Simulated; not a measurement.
# PO4H5, PBE: a self-consistent calculation at fixed positions

Program: an electronic-structure code (development build), plane waves with its own PAW datasets. The system is an isolated atom, molecule or cluster in a periodic box.

## Input

Lengths are in Å, energies in eV and positions fractional. Keys for the starting density, mixing and convergence are left out.

```yaml
crystal:
  lattice:
    - [10.983146, 0.0, 0.0]
    - [0.0, 10.983146, 0.0]
    - [0.0, 0.0, 10.983146]
  atoms:
    - { symbol: P, position: [0.5, 0.5, 0.5] }
    - { symbol: O, position: [0.591602307, 0.591602307, 0.591602307] }
    - { symbol: H, position: [0.580444768, 0.580444768, 0.678574708] }
    - { symbol: O, position: [0.591602307, 0.408397693, 0.408397693] }
    - { symbol: H, position: [0.645864728, 0.354135272, 0.452265212] }
    - { symbol: O, position: [0.408397693, 0.591602307, 0.408397693] }
    - { symbol: H, position: [0.354135272, 0.645864728, 0.452265212] }
    - { symbol: O, position: [0.416583457, 0.416583457, 0.583416543] }
    - { symbol: H, position: [0.414833759, 0.414833759, 0.671699006] }
    - { symbol: H, position: [0.357145249, 0.357145249, 0.556321986] }
kpoints:
  mp_grid: { grid: [1, 1, 1], shift: [0.0, 0.0, 0.0] }
magnetization:
  spin_polarized: false
scf:
  occupations: { method: fermi_dirac }
  lower_state_search: "off"
hamiltonian:
  pseudopotentials: { kind: paw }
  xc: pbe
basis:
  ecutwfc: 420
```

## Result

- Free energy: -3099.0296 eV per cell, -309.9030 eV per atom (its zero depends on the PAW datasets)
- Energy extrapolated to zero smearing: -3099.0274 eV per cell
- Valence electrons: 34
- k-points at the start of the run: 1
- Spin: not polarised

Electrons near each atom are the smooth valence density's integral over a sphere (radii in Å: P 1.39, O 0.95, H 0.66). The spheres may overlap, only waves up to 11 Å⁻¹ are summed, and the values aren't ionic charges.

| Atom | Electrons |
|---|---|
| P 1 | 6.97 |
| O 2 | 5.84 |
| H 3 | 1.03 |
| O 4 | 5.84 |
| H 5 | 1.02 |
| O 6 | 5.84 |
| H 7 | 1.02 |
| O 8 | 6.19 |
| H 9 | 1.02 |
| H 10 | 1.01 |

Long-wave Fourier components of the smooth valence density, as its integral over the cell times exp(-iG·r), in electrons:

| h k l | d, Å | Re | Im |
|---|---|---|---|
| 0 0 1 | 10.983 | -27.8 | 0.95 |
| 0 1 0 | 10.983 | -27.7 | -0.39 |
| 1 0 0 | 10.983 | -27.7 | -0.39 |
| 0 1 1 | 7.766 | 22.7 | -0.50 |
| 0 1 -1 | 7.766 | 22.7 | 1.26 |
| 1 0 1 | 7.766 | 22.7 | -0.50 |
| 1 0 -1 | 7.766 | 22.7 | 1.26 |
| 1 1 0 | 7.766 | 23.1 | 0.46 |
| 1 -1 0 | 7.766 | 22.5 | 0.00 |
| 1 1 1 | 6.341 | -19.0 | -3.97 |
| 1 1 -1 | 6.341 | -19.3 | 2.98 |
| 1 -1 1 | 6.341 | -18.3 | 5.12 |
| 1 -1 -1 | 6.341 | -18.3 | -5.12 |
| 0 0 2 | 5.492 | 13.6 | -0.44 |

This state isn't known to be the ground state.
